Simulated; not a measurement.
# Hg3Sr3O6, a composed functional: a self-consistent calculation at fixed positions

Program: an electronic-structure code (development build), plane waves with its own PAW datasets. The cell is disordered. It was generated, and needn't be a real material.

## Input

Lengths are in Å, energies in eV and positions fractional. Keys for the starting density, mixing and convergence are left out.

```yaml
crystal:
  lattice:
    - [5.53347, -0.505491, -0.658281]
    - [-0.078041, 7.639634, -0.11167]
    - [-0.757053, -0.209601, 5.89719]
  atoms:
    - { symbol: Hg, position: [0.461653, 0.041644, 0.285641] }
    - { symbol: Hg, position: [0.678373, 0.359582, 0.73464] }
    - { symbol: Hg, position: [0.3357, 0.33338, 0.035746] }
    - { symbol: Sr, position: [0.952475, 0.693359, 0.556035] }
    - { symbol: Sr, position: [0.567753, 0.94922, 0.807397] }
    - { symbol: Sr, position: [0.038589, 0.160137, 0.505624] }
    - { symbol: O, position: [0.31666, 0.482072, 0.637123] }
    - { symbol: O, position: [0.990215, 0.496437, 0.080159] }
    - { symbol: O, position: [0.756191, 0.398624, 0.249642] }
    - { symbol: O, position: [0.924719, 0.227433, 0.039989] }
    - { symbol: O, position: [0.095362, 0.864991, 0.074581] }
    - { symbol: O, position: [0.477712, 0.610385, 0.932069] }
kpoints:
  mp_grid: { grid: [4, 3, 3], shift: [0.5, 0.0, 0.0] }
magnetization:
  spin_polarized: false
scf:
  occupations: { method: methfessel_paxton, width: 0.1041 }
  lower_state_search: "off"
hamiltonian:
  pseudopotentials: { kind: paw }
  xc: { exchange: { rpw86: 0.38, pbe: 0.62 }, correlation: pbe }
basis:
  ecutwfc: 420
```

## Result

- Free energy: -55613.0331 eV per cell, -4634.4194 eV per atom (its zero depends on the PAW datasets)
- Energy extrapolated to zero smearing: -55613.0322 eV per cell
- Valence electrons: 126
- k-points at the start of the run: 18
- Spin: not polarised

Electrons near each atom are the smooth valence density's integral over a sphere (radii in Å: Hg 1.40, Sr 1.40, O 0.95). The spheres may overlap, only waves up to 11 Å⁻¹ are summed, and the values aren't ionic charges.

| Atom | Electrons |
|---|---|
| Hg 1 | 18.62 |
| Hg 2 | 18.58 |
| Hg 3 | 18.53 |
| Sr 4 | 7.93 |
| Sr 5 | 8.02 |
| Sr 6 | 8.03 |
| O 7 | 5.41 |
| O 8 | 5.29 |
| O 9 | 5.35 |
| O 10 | 5.41 |
| O 11 | 5.35 |
| O 12 | 5.35 |

Long-wave Fourier components of the smooth valence density, as the integral over the cell of the density times exp(-iG·r), in electrons:

| h k l | d, Å | Re | Im |
|---|---|---|---|
| 0 1 0 | 7.582 | -9.47 | -33.4 |
| 0 0 1 | 5.760 | 16.3 | 0.63 |
| 1 0 0 | 5.398 | -17.7 | -0.46 |
| 0 1 -1 | 4.761 | -8.13 | 10.3 |
| 1 -1 0 | 4.654 | -8.88 | -16.2 |
| 1 0 -1 | 4.533 | 7.15 | -7.95 |
| 0 1 1 | 4.431 | -12.4 | -27.3 |
| 1 1 0 | 4.178 | -4.06 | 4.56 |
| 1 -1 -1 | 3.955 | 14.3 | -2.24 |
| 1 1 -1 | 3.829 | 2.84 | -17.6 |
| 0 2 0 | 3.791 | 7.02 | 18.7 |
| 1 0 1 | 3.530 | -19.5 | -12.3 |
| 1 -1 1 | 3.358 | 3.08 | 13.1 |
| 1 -2 0 | 3.283 | -12.9 | 5.89 |

This state isn't known to be the ground state.
